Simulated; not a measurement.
# InYbEuCo2As2, PBE: a self-consistent calculation at fixed positions

Program: an electronic-structure code (development build), plane waves with its own PAW datasets. The cell is a stack of two films. It was generated, and needn't be a real material.

## Input

Lengths are in Å, energies in eV and positions fractional. Keys for the starting density, mixing and convergence are left out.

```yaml
crystal:
  lattice:
    - [3.99191, -0.021794, -0.04616]
    - [0.021794, -4.002734, 0.061769]
    - [-0.126326, -0.169042, 9.79408]
  atoms:
    - { symbol: In, position: [0.672173, 0.477656, 0.263331] }
    - { symbol: Yb, position: [0.180001, 0.915193, 0.083477] }
    - { symbol: Eu, position: [0.454762, 0.839253, 0.770952] }
    - { symbol: Co, position: [0.437147, 0.488323, 0.464875] }
    - { symbol: Co, position: [0.926118, 0.938067, 0.47656] }
    - { symbol: As, position: [0.979301, 0.450484, 0.922191] }
    - { symbol: As, position: [0.900711, 0.440138, 0.601754] }
kpoints:
  mp_grid: { grid: [5, 5, 2], shift: [0.5, 0.0, 0.0] }
magnetization:
  spin_polarized: false
scf:
  occupations: { method: fermi_dirac }
  lower_state_search: "off"
hamiltonian:
  pseudopotentials: { kind: paw }
  xc: pbe
basis:
  ecutwfc: 420
```

## Result

- Free energy: -48118.1625 eV per cell, -6874.0232 eV per atom (its zero depends on the PAW datasets)
- Energy extrapolated to zero smearing: -48117.6149 eV per cell
- Valence electrons: 118
- k-points at the start of the run: 26
- Spin: not polarised

Electrons near each atom are the smooth valence density's integral over a sphere (radii in Å: In 1.40, Yb 1.40, Eu 1.40, Co 1.39, As 1.40). The spheres may overlap, only waves up to 11 Å⁻¹ are summed, and the values aren't ionic charges.

| Atom | Electrons |
|---|---|
| In 1 | 11.63 |
| Yb 2 | 22.14 |
| Eu 3 | 14.74 |
| Co 4 | 16.78 |
| Co 5 | 16.47 |
| As 6 | 14.21 |
| As 7 | 14.33 |

Long-wave Fourier components of the smooth valence density, as its integral over the cell times exp(-iG·r), in electrons:

| h k l | d, Å | Re | Im |
|---|---|---|---|
| 0 0 1 | 9.788 | -10.3 | 1.36 |
| 0 0 2 | 4.894 | 26.0 | -3.13 |
| 0 1 0 | 4.001 | -9.94 | 14.9 |
| 1 0 0 | 3.991 | 13.1 | -2.91 |
| 0 1 1 | 3.747 | 13.3 | 2.06 |
| 1 0 -1 | 3.728 | 10.9 | -21.7 |
| 1 0 1 | 3.664 | 6.36 | -18.9 |
| 0 1 -1 | 3.662 | 16.1 | 8.84 |
| 0 0 3 | 3.263 | -19.5 | -11.9 |
| 0 1 2 | 3.149 | 4.62 | -15.4 |
| 1 0 -2 | 3.131 | 33.4 | 2.41 |
| 1 0 2 | 3.056 | 16.1 | -18.5 |
| 0 1 -2 | 3.049 | -2.12 | 11.5 |
| 1 1 0 | 2.842 | 19.9 | -21.1 |

This state isn't known to be the ground state.
